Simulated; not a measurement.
# S8Tl4Au2P2, a composed functional: a self-consistent calculation at fixed positions

Program: an electronic-structure code (development build), plane waves with its own PAW datasets. The cell is strained, with displaced atoms. It was generated, and needn't be a real material.

## Input

Lengths are in Å, energies in eV and positions fractional. Keys for the starting density, mixing and convergence are left out.

```yaml
crystal:
  lattice:
    - [6.430364, -0.014465, -0.027195]
    - [-0.014935, 6.69068, -0.010774]
    - [-0.651549, -0.013439, 9.398132]
  atoms:
    - { symbol: S, position: [0.863217, 0.481423, 0.232731] }
    - { symbol: S, position: [0.13001, 0.988513, 0.769622] }
    - { symbol: S, position: [0.145331, 0.538537, 0.787906] }
    - { symbol: S, position: [0.870836, 0.974544, 0.243362] }
    - { symbol: Tl, position: [0.413693, 0.212941, 0.133901] }
    - { symbol: Tl, position: [0.580186, 0.759769, 0.853587] }
    - { symbol: S, position: [0.307465, 0.237628, 0.497601] }
    - { symbol: S, position: [0.699617, 0.745622, 0.479574] }
    - { symbol: Au, position: [0.986428, 0.519244, 0.010868] }
    - { symbol: Au, position: [0.019389, 0.011821, 0.014001] }
    - { symbol: P, position: [0.256278, 0.264876, 0.743242] }
    - { symbol: P, position: [0.748209, 0.729515, 0.273725] }
    - { symbol: Tl, position: [0.78774, 0.312295, 0.549866] }
    - { symbol: Tl, position: [0.172384, 0.779017, 0.444551] }
    - { symbol: S, position: [0.59331, 0.259292, 0.818985] }
    - { symbol: S, position: [0.42777, 0.767317, 0.149655] }
kpoints:
  mp_grid: { grid: [3, 3, 2], shift: [0.0, 0.5, 0.0] }
magnetization:
  spin_polarized: false
scf:
  occupations: { method: gaussian, width: 0.1601 }
  lower_state_search: "off"
hamiltonian:
  pseudopotentials: { kind: paw }
  xc: { exchange: { pbe: 0.66, b88: 0.34 }, correlation: pbesol }
basis:
  ecutwfc: 420
```

## Result

- Free energy: -81026.2322 eV per cell, -5064.1395 eV per atom (its zero depends on the PAW datasets)
- Energy extrapolated to zero smearing: -81026.2322 eV per cell
- Valence electrons: 148
- k-points at the start of the run: 10
- Spin: not polarised

Electrons near each atom are the smooth valence density's integral over a sphere (radii in Å: S 1.32, Tl 1.40, Au 1.40, P 1.39). The spheres may overlap, only waves up to 11 Å⁻¹ are summed, and the values aren't ionic charges.

| Atom | Electrons |
|---|---|
| S 1 | 5.75 |
| S 2 | 5.42 |
| S 3 | 5.48 |
| S 4 | 5.73 |
| Tl 5 | 11.15 |
| Tl 6 | 11.15 |
| S 7 | 5.14 |
| S 8 | 5.47 |
| Au 9 | 17.85 |
| Au 10 | 17.78 |
| P 11 | 5.10 |
| P 12 | 6.14 |
| Tl 13 | 11.18 |
| Tl 14 | 11.18 |
| S 15 | 5.24 |
| S 16 | 5.23 |

Long-wave Fourier components of the smooth valence density, as the integral over the cell of the density times exp(-iG·r), in electrons:

| h k l | d, Å | Re | Im |
|---|---|---|---|
| 0 0 1 | 9.395 | 24.8 | -3.00 |
| 0 1 0 | 6.691 | 0.83 | 3.52 |
| 1 0 0 | 6.413 | 23.0 | 0.46 |
| 1 0 -1 | 5.488 | 11.3 | 1.03 |
| 0 1 -1 | 5.458 | -1.92 | 4.35 |
| 0 1 1 | 5.442 | 8.38 | -3.12 |
| 1 0 1 | 5.125 | 16.5 | -7.53 |
| 0 0 2 | 4.698 | 24.2 | -1.76 |
| 1 -1 0 | 4.641 | -0.47 | -13.5 |
| 1 1 0 | 4.619 | -3.96 | -6.32 |
| 1 -1 -1 | 4.247 | 18.1 | 4.38 |
| 1 1 -1 | 4.239 | -18.7 | -3.28 |
| 1 -1 1 | 4.079 | 0.36 | 2.23 |
| 1 1 1 | 4.058 | -7.07 | 2.24 |

This state isn't known to be the ground state.
